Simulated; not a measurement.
# Cd3Nb, r2SCAN with spin-orbit coupling: a self-consistent calculation at fixed positions

Program: an electronic-structure code (development build), plane waves with its own PAW datasets. The cell is strained, with displaced atoms. It was generated, and needn't be a real material.

## Input

Lengths are in Å, energies in eV and positions fractional. Keys for the starting density, mixing and convergence are left out.

```yaml
crystal:
  lattice:
    - [4.227425, -0.000201, -4.4e-05]
    - [-0.000201, 4.233986, -0.003184]
    - [-4.4e-05, -0.003184, 4.226602]
  atoms:
    - { symbol: Cd, position: [0.046239, 0.485479, 0.540073] }
    - { symbol: Cd, position: [0.487618, 0.993155, 0.540498] }
    - { symbol: Cd, position: [0.482482, 0.480827, 0.977592] }
    - { symbol: Nb, position: [0.002975, 0.987137, 0.046975], spin: 1, spin_axis: [-1.0e-05, -0.00075, 1.0] }
kpoints:
  mp_grid: { grid: [4, 4, 4], shift: [0.5, 0.5, 0.0] }
magnetization:
  noncollinear: true
  spin_orbit: true
scf:
  occupations: { method: fermi_dirac }
hamiltonian:
  pseudopotentials: { kind: paw_fr }
  xc: r2scan
basis:
  ecutwfc: 500
```

## Result

- Free energy: -29337.7051 eV per cell, -7334.4263 eV per atom (its zero depends on the PAW datasets)
- Energy extrapolated to zero smearing: -29337.6702 eV per cell
- Valence electrons: 73
- k-points at the start of the run: 64
- Spin: spinor wavefunctions
- Total spin moment of the cell: about (0.0, 0.0, 0.0) μB

Electrons near each atom are the smooth valence density's integral over a sphere (radii in Å: Cd 1.40, Nb 1.40). The spheres may overlap, only waves up to 11 Å⁻¹ are summed, and the values aren't ionic charges. The spin moments are the program's own, under a smooth weight round each atom that overlaps its neighbours', so an atom can show some of a neighbour's spin and they needn't add up to the total.

| Atom | Electrons | Spin moment (x, y, z), μB |
|---|---|---|
| Cd 1 | 19.00 | 0.00, 0.00, 0.00 |
| Cd 2 | 18.99 | 0.00, 0.00, 0.00 |
| Cd 3 | 18.99 | 0.00, 0.00, 0.00 |
| Nb 4 | 11.14 | 0.00, 0.00, 0.01 |

Long-wave Fourier components of the smooth valence density, as its integral over the cell times exp(-iG·r), in electrons:

| h k l | d, Å | Re | Im |
|---|---|---|---|
| 0 1 0 | 4.234 | -6.83 | -1.98 |
| 1 0 0 | 4.227 | -7.50 | -7.82 |
| 0 0 1 | 4.227 | -6.51 | 7.67 |
| 0 1 -1 | 2.994 | -7.46 | 3.30 |
| 1 -1 0 | 2.992 | -5.87 | 3.74 |
| 1 1 0 | 2.991 | -6.81 | 4.52 |
| 0 1 1 | 2.989 | -6.37 | -4.22 |
| 1 0 -1 | 2.989 | -7.78 | 7.12 |
| 1 0 1 | 2.989 | -4.98 | -0.82 |
| 1 -1 1 | 2.443 | 36.4 | -9.73 |
| 1 1 -1 | 2.443 | 38.2 | 7.58 |
| 1 -1 -1 | 2.441 | 38.6 | 1.03 |
| 1 1 1 | 2.441 | 37.2 | -3.53 |
| 0 2 0 | 2.117 | 33.1 | 5.64 |

This state isn't known to be the ground state.
